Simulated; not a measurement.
# Mn2Se2, PBE0: a self-consistent calculation at fixed positions

Program: an electronic-structure code (development build), plane waves with its own PAW datasets. The cell is a known structure type with other elements put in, at an estimated volume. It was generated, and needn't be a real material.

## Input

Lengths are in Å, energies in eV and positions fractional. Keys for the starting density, mixing and convergence are left out.

```yaml
crystal:
  lattice:
    - [3.81189623, 0.0, 0.0]
    - [0.0, 3.81189623, 0.0]
    - [0.0, 0.0, 5.5867309]
  atoms:
    - { symbol: Mn, position: [0.0, 0.0, 0.0], spin: 4.5 }
    - { symbol: Mn, position: [0.5, 0.5, 0.0], spin: -4.5 }
    - { symbol: Se, position: [0.0, 0.5, 0.26] }
    - { symbol: Se, position: [0.5, 0.0, 0.74] }
kpoints:
  mp_grid: { grid: [5, 5, 3], shift: [0, 0, 0] }
magnetization:
  spin_polarized: true
scf:
  occupations: { method: fermi_dirac }
hamiltonian:
  pseudopotentials: { kind: paw }
  xc: pbe0
basis:
  ecutwfc: 420
```

## Result

- Free energy: -18740.2665 eV per cell, -4685.0666 eV per atom (its zero depends on the PAW datasets)
- Energy extrapolated to zero smearing: -18740.2665 eV per cell
- Valence electrons: 62
- k-points at the start of the run: 12
- Spin: collinear
- Total spin moment of the cell: about 0.0 μB

Electrons near each atom are the smooth valence density's integral over a sphere (radii in Å: Mn 1.40, Se 1.40). The spheres may overlap, only waves up to 11 Å⁻¹ are summed, and the values aren't ionic charges. The spin moments are the program's own, from other spheres that don't overlap.

| Atom | Electrons | Spin moment, μB |
|---|---|---|
| Mn 1 | 14.64 | 3.91 |
| Mn 2 | 14.64 | -3.91 |
| Se 3 | 15.36 | 0.00 |
| Se 4 | 15.36 | 0.00 |

Long-wave Fourier components of the smooth valence density, as its integral over the cell times exp(-iG·r), in electrons:

| h k l | d, Å | Re | Im |
|---|---|---|---|
| 0 0 1 | 5.587 | 24.6 | 0.00 |
| 0 1 1 | 3.149 | 0.00 | 22.5 |
| 0 1 -1 | 3.149 | 0.00 | -22.5 |
| 1 0 1 | 3.149 | 0.00 | -22.5 |
| 1 0 -1 | 3.149 | 0.00 | 22.5 |
| 0 0 2 | 2.793 | -0.72 | 0.00 |
| 1 1 0 | 2.695 | -0.98 | 0.00 |
| 1 -1 0 | 2.695 | -0.98 | 0.00 |
| 1 1 1 | 2.428 | 19.0 | 0.00 |
| 1 1 -1 | 2.428 | 19.0 | 0.00 |
| 1 -1 1 | 2.428 | 19.0 | 0.00 |
| 1 -1 -1 | 2.428 | 19.0 | 0.00 |
| 0 1 2 | 2.253 | 0.00 | -1.99 |
| 0 1 -2 | 2.253 | 0.00 | 1.99 |

This state isn't known to be the ground state.
